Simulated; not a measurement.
# Re7Sc4Hg, PBE: a self-consistent calculation at fixed positions

Program: an electronic-structure code (development build), plane waves with its own PAW datasets. The cell is a crystal's, with a point defect. It was generated, and needn't be a real material.

## Input

Lengths are in Å, energies in eV and positions fractional. Keys for the starting density, mixing and convergence are left out.

```yaml
crystal:
  lattice:
    - [5.253761, 0.000762, -0.00217]
    - [-2.62622, 4.593454, -0.029586]
    - [-0.003538, -0.057729, 8.594633]
  atoms:
    - { symbol: Re, position: [0.007456, 0.000237, 0.00317] }
    - { symbol: Re, position: [0.007956, 0.011277, 0.503328] }
    - { symbol: Sc, position: [0.327359, 0.666487, 0.067677] }
    - { symbol: Sc, position: [0.678044, 0.330386, 0.561605] }
    - { symbol: Sc, position: [0.340887, 0.670792, 0.440349] }
    - { symbol: Sc, position: [0.665282, 0.336654, 0.936001] }
    - { symbol: Hg, position: [0.844325, 0.672867, 0.254312] }
    - { symbol: Re, position: [0.161772, 0.83174, 0.742032] }
    - { symbol: Re, position: [0.328857, 0.165948, 0.24869] }
    - { symbol: Re, position: [0.155867, 0.34171, 0.74615] }
    - { symbol: Re, position: [0.816242, 0.159043, 0.251688] }
    - { symbol: Re, position: [0.662265, 0.826637, 0.747056] }
kpoints:
  mp_grid: { grid: [4, 4, 2], shift: [0.5, 0.5, 0.0] }
magnetization:
  spin_polarized: false
scf:
  occupations: { method: fermi_dirac }
  lower_state_search: "off"
hamiltonian:
  pseudopotentials: { kind: paw }
  xc: pbe
basis:
  ecutwfc: 420
```

## Result

- Free energy: -98434.9863 eV per cell, -8202.9155 eV per atom (its zero depends on the PAW datasets)
- Energy extrapolated to zero smearing: -98434.8313 eV per cell
- Valence electrons: 169
- k-points at the start of the run: 16
- Spin: not polarised

Electrons near each atom are the smooth valence density's integral over a sphere (radii in Å: Re 1.40, Sc 1.40, Hg 1.40). The spheres may overlap, only waves up to 11 Å⁻¹ are summed, and the values aren't ionic charges.

| Atom | Electrons |
|---|---|
| Re 1 | 13.84 |
| Re 2 | 13.95 |
| Sc 3 | 9.59 |
| Sc 4 | 9.64 |
| Sc 5 | 9.63 |
| Sc 6 | 9.58 |
| Hg 7 | 19.23 |
| Re 8 | 13.92 |
| Re 9 | 13.94 |
| Re 10 | 13.90 |
| Re 11 | 13.88 |
| Re 12 | 13.87 |

Long-wave Fourier components of the smooth valence density, as its integral over the cell times exp(-iG·r), in electrons:

| h k l | d, Å | Re | Im |
|---|---|---|---|
| 0 0 1 | 8.594 | -2.08 | -4.96 |
| 0 1 0 | 4.593 | 15.4 | 4.44 |
| 1 0 0 | 4.561 | 20.9 | 3.45 |
| 1 -1 0 | 4.560 | 17.5 | -4.11 |
| 0 0 2 | 4.297 | -25.8 | -2.46 |
| 0 1 -1 | 4.074 | 3.63 | -0.28 |
| 1 0 -1 | 4.041 | -11.6 | 1.07 |
| 1 -1 1 | 4.038 | -12.3 | -3.66 |
| 0 1 1 | 4.029 | -4.22 | 0.14 |
| 1 -1 -1 | 4.018 | 13.2 | 1.21 |
| 1 0 1 | 4.017 | 10.6 | -2.05 |
| 0 1 -2 | 3.159 | 1.29 | -4.00 |
| 1 0 -2 | 3.139 | -0.87 | -3.30 |
| 1 -1 2 | 3.137 | -0.82 | 4.00 |

This state isn't known to be the ground state.
